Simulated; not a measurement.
# EuS, r2SCAN +U with spin-orbit coupling: a self-consistent calculation at fixed positions

Program: an electronic-structure code (development build), plane waves with its own PAW datasets. The cell is a known structure type with other elements put in, then strained and with its atoms displaced. It was generated, and needn't be a real material.

## Input

Lengths are in Å, energies in eV and positions fractional. Keys for the starting density, mixing and convergence are left out.

```yaml
crystal:
  lattice:
    - [-0.077654, 2.785168, 2.900672]
    - [2.608557, -0.005346, 2.828365]
    - [2.664518, 2.768822, -0.061308]
  atoms:
    - { symbol: Eu, position: [0.005734, 0.985739, 0.984779], spin: 7, spin_axis: [-0.01931, 0.69247, 0.72119] }
    - { symbol: S, position: [0.523266, 0.477099, 0.495604] }
kpoints:
  mp_grid: { grid: [6, 6, 6], shift: [0.0, 0.5, 0.5] }
magnetization:
  noncollinear: true
  spin_orbit: true
scf:
  occupations: { method: fermi_dirac }
hamiltonian:
  pseudopotentials: { kind: paw_fr }
  xc: r2scan
  hubbard:
    projectors: all-electron-ortho-atomic
    sites: [{ species: Eu, l: f, u_eff: 6.29 }]
basis:
  ecutwfc: 500
```

## Result

- Free energy: -9671.6295 eV per cell, -4835.8148 eV per atom (its zero depends on the PAW datasets)
- Energy extrapolated to zero smearing: -9671.6283 eV per cell
- Valence electrons: 23
- k-points at the start of the run: 216
- Spin: spinor wavefunctions
- Total spin moment of the cell: about (-0.1, 4.8, 5.0) μB

Electrons near each atom are the smooth valence density's integral over a sphere (radii in Å: Eu 1.40, S 1.32). The spheres may overlap, only waves up to 11 Å⁻¹ are summed, and the values aren't ionic charges. The spin moments are the program's own, under a smooth weight round each atom that overlaps its neighbours', so an atom can show some of a neighbour's spin and they needn't add up to the total.

| Atom | Electrons | Spin moment (x, y, z), μB |
|---|---|---|
| Eu 1 | 15.03 | -0.13, 4.50, 4.69 |
| S 2 | 5.59 | 0.00, -0.02, -0.02 |

Eigenvalues of the Hubbard occupation matrices (spin and orbital together):

- Eu 1 4f: 0.00 0.00 0.00 0.00 0.00 0.01 0.01 0.98 0.99 0.99 0.99 0.99 0.99 0.99

Long-wave Fourier components of the smooth valence density, as the integral over the cell of the density times exp(-iG·r), in electrons:

| h k l | d, Å | Re | Im |
|---|---|---|---|
| 1 0 0 | 3.273 | 7.44 | 0.08 |
| 0 0 1 | 3.247 | 7.34 | 0.92 |
| 0 1 0 | 3.162 | 7.30 | 0.49 |
| 1 1 1 | 3.152 | 7.19 | 1.45 |
| 1 1 0 | 2.893 | 12.1 | 0.50 |
| 1 0 1 | 2.780 | 11.5 | 0.25 |
| 0 1 1 | 2.673 | 10.8 | 1.99 |
| 1 0 -1 | 2.012 | 6.84 | -0.94 |
| 2 1 1 | 2.008 | 6.85 | 0.58 |
| 0 1 -1 | 2.001 | 6.84 | 0.06 |
| 1 -1 0 | 1.934 | 6.28 | -0.90 |
| 1 1 2 | 1.919 | 6.08 | 1.40 |
| 1 2 1 | 1.918 | 6.08 | 1.44 |
| 2 1 0 | 1.752 | 4.48 | 0.13 |

This state isn't known to be the ground state.
